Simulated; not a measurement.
# Sr2Cd4Sb4, r2SCAN: a self-consistent calculation at fixed positions

Program: an electronic-structure code (development build), plane waves with its own PAW datasets. The cell is strained, with displaced atoms. It was generated, and needn't be a real material.

## Input

Lengths are in Å, energies in eV and positions fractional. Keys for the starting density, mixing and convergence are left out.

```yaml
crystal:
  lattice:
    - [6.841194, 3.867612, -0.087353]
    - [-2.332914, 3.958572, 0.007784]
    - [-0.079015, -0.03069, 7.65907]
  atoms:
    - { symbol: Sr, position: [0.00836, 0.992557, 0.993801] }
    - { symbol: Sr, position: [0.500775, 0.48928, 0.991416] }
    - { symbol: Cd, position: [0.161444, 0.513218, 0.637826] }
    - { symbol: Cd, position: [0.669247, 0.018698, 0.624993] }
    - { symbol: Cd, position: [0.333086, 0.009834, 0.372295] }
    - { symbol: Cd, position: [0.840031, 0.524815, 0.354318] }
    - { symbol: Sb, position: [0.181578, 0.502409, 0.259106] }
    - { symbol: Sb, position: [0.671368, 0.0113, 0.254662] }
    - { symbol: Sb, position: [0.322286, 0.990091, 0.749379] }
    - { symbol: Sb, position: [0.828093, 0.495052, 0.765279] }
kpoints:
  mp_grid: { grid: [3, 4, 3], shift: [0.0, 0.0, 0.5] }
magnetization:
  spin_polarized: false
scf:
  occupations: { method: fermi_dirac, width: 0.1208 }
  lower_state_search: "off"
hamiltonian:
  pseudopotentials: { kind: paw }
  xc: r2scan
basis:
  ecutwfc: 500
```

## Result

- Free energy: -66185.0825 eV per cell, -6618.5082 eV per atom (its zero depends on the PAW datasets)
- Energy extrapolated to zero smearing: -66185.0777 eV per cell
- Valence electrons: 160
- k-points at the start of the run: 19
- Spin: not polarised

Electrons near each atom are the smooth valence density's integral over a sphere (radii in Å: Sr 1.40, Cd 1.40, Sb 1.40). The spheres may overlap, only waves up to 11 Å⁻¹ are summed, and the values aren't ionic charges.

| Atom | Electrons |
|---|---|
| Sr 1 | 8.07 |
| Sr 2 | 8.06 |
| Cd 3 | 18.83 |
| Cd 4 | 18.78 |
| Cd 5 | 18.83 |
| Cd 6 | 18.79 |
| Sb 7 | 13.34 |
| Sb 8 | 13.33 |
| Sb 9 | 13.36 |
| Sb 10 | 13.33 |

Long-wave Fourier components of the smooth valence density, as its integral over the cell times exp(-iG·r), in electrons:

| h k l | d, Å | Re | Im |
|---|---|---|---|
| 1 0 0 | 7.856 | 1.14 | -0.98 |
| 0 0 1 | 7.658 | -32.3 | -0.02 |
| 1 0 -1 | 5.545 | -0.39 | 0.57 |
| 1 0 1 | 5.424 | 2.06 | 2.29 |
| 0 1 0 | 4.594 | 0.08 | 0.55 |
| 1 -1 0 | 3.997 | -41.1 | -4.07 |
| 0 1 1 | 3.945 | -2.49 | -0.39 |
| 1 1 0 | 3.935 | -37.8 | 3.97 |
| 0 1 -1 | 3.934 | -3.69 | -0.60 |
| 2 0 0 | 3.928 | -43.4 | -0.03 |
| 0 0 2 | 3.829 | -37.7 | 4.58 |
| 1 -1 -1 | 3.564 | 33.5 | 1.96 |
| 2 0 -1 | 3.527 | 23.2 | 0.61 |
| 1 -1 1 | 3.523 | 28.1 | -4.41 |

This state isn't known to be the ground state.
